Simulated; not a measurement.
# Ge4Cl2, a composed functional: a self-consistent calculation at fixed positions

Program: an electronic-structure code (development build), plane waves with its own PAW datasets. The cell is a known structure type with other elements put in, at an estimated volume. It was generated, and needn't be a real material.

## Input

Lengths are in Å, energies in eV and positions fractional. Keys for the starting density, mixing and convergence are left out.

```yaml
crystal:
  lattice:
    - [0.0, 4.104932, 0.0]
    - [4.104932, 0.0, 0.0]
    - [2.052466, 2.052466, -6.909936]
  atoms:
    - { symbol: Ge, position: [0.41, 0.41, 0.18] }
    - { symbol: Ge, position: [0.16, 0.66, 0.68] }
    - { symbol: Ge, position: [0.34, 0.84, 0.32] }
    - { symbol: Ge, position: [0.59, 0.59, 0.82] }
    - { symbol: Cl, position: [0.0, 0.0, 0.0] }
    - { symbol: Cl, position: [0.75, 0.25, 0.5] }
kpoints:
  mp_grid: { grid: [5, 5, 3], shift: [0.0, 0.0, 0.0] }
magnetization:
  spin_polarized: false
scf:
  occupations: { method: methfessel_paxton, width: 0.0119 }
  lower_state_search: "off"
hamiltonian:
  pseudopotentials: { kind: paw }
  xc:
    exchange: { pbe: { weight: 1.0, kappa: 0.734, mu: 0.2542 } }
    correlation: pbe
basis:
  ecutwfc: 420
```

## Result

- Free energy: -19408.8742 eV per cell, -3234.8124 eV per atom (its zero depends on the PAW datasets)
- Energy extrapolated to zero smearing: -19408.8741 eV per cell
- Valence electrons: 70
- k-points at the start of the run: 24
- Spin: not polarised

Electrons near each atom are the smooth valence density's integral over a sphere (radii in Å: Ge 1.40, Cl 1.28). The spheres may overlap, only waves up to 11 Å⁻¹ are summed, and the values aren't ionic charges.

| Atom | Electrons |
|---|---|
| Ge 1 | 13.01 |
| Ge 2 | 13.01 |
| Ge 3 | 13.01 |
| Ge 4 | 13.01 |
| Cl 5 | 6.19 |
| Cl 6 | 6.19 |

Long-wave Fourier components of the smooth valence density, as its integral over the cell times exp(-iG·r), in electrons:

| h k l | d, Å | Re | Im |
|---|---|---|---|
| 0 1 0 | 3.935 | -13.9 | 13.9 |
| 0 1 1 | 3.935 | -13.9 | -13.9 |
| 1 0 0 | 3.935 | -13.9 | -13.9 |
| 1 0 1 | 3.935 | -13.9 | 13.9 |
| 0 0 2 | 3.455 | -18.1 | 0.00 |
| 0 1 2 | 3.065 | 6.10 | -6.10 |
| 0 1 -1 | 3.065 | 6.10 | 6.10 |
| 1 0 2 | 3.065 | 6.10 | 6.10 |
| 1 0 -1 | 3.065 | 6.10 | -6.10 |
| 1 1 0 | 2.676 | 21.3 | 0.00 |
| 1 1 2 | 2.676 | 21.3 | 0.00 |
| 1 -1 1 | 2.676 | 21.3 | 0.00 |
| 1 -1 -1 | 2.676 | 21.3 | 0.00 |
| 0 1 3 | 2.293 | 17.5 | 17.5 |

This state isn't known to be the ground state.
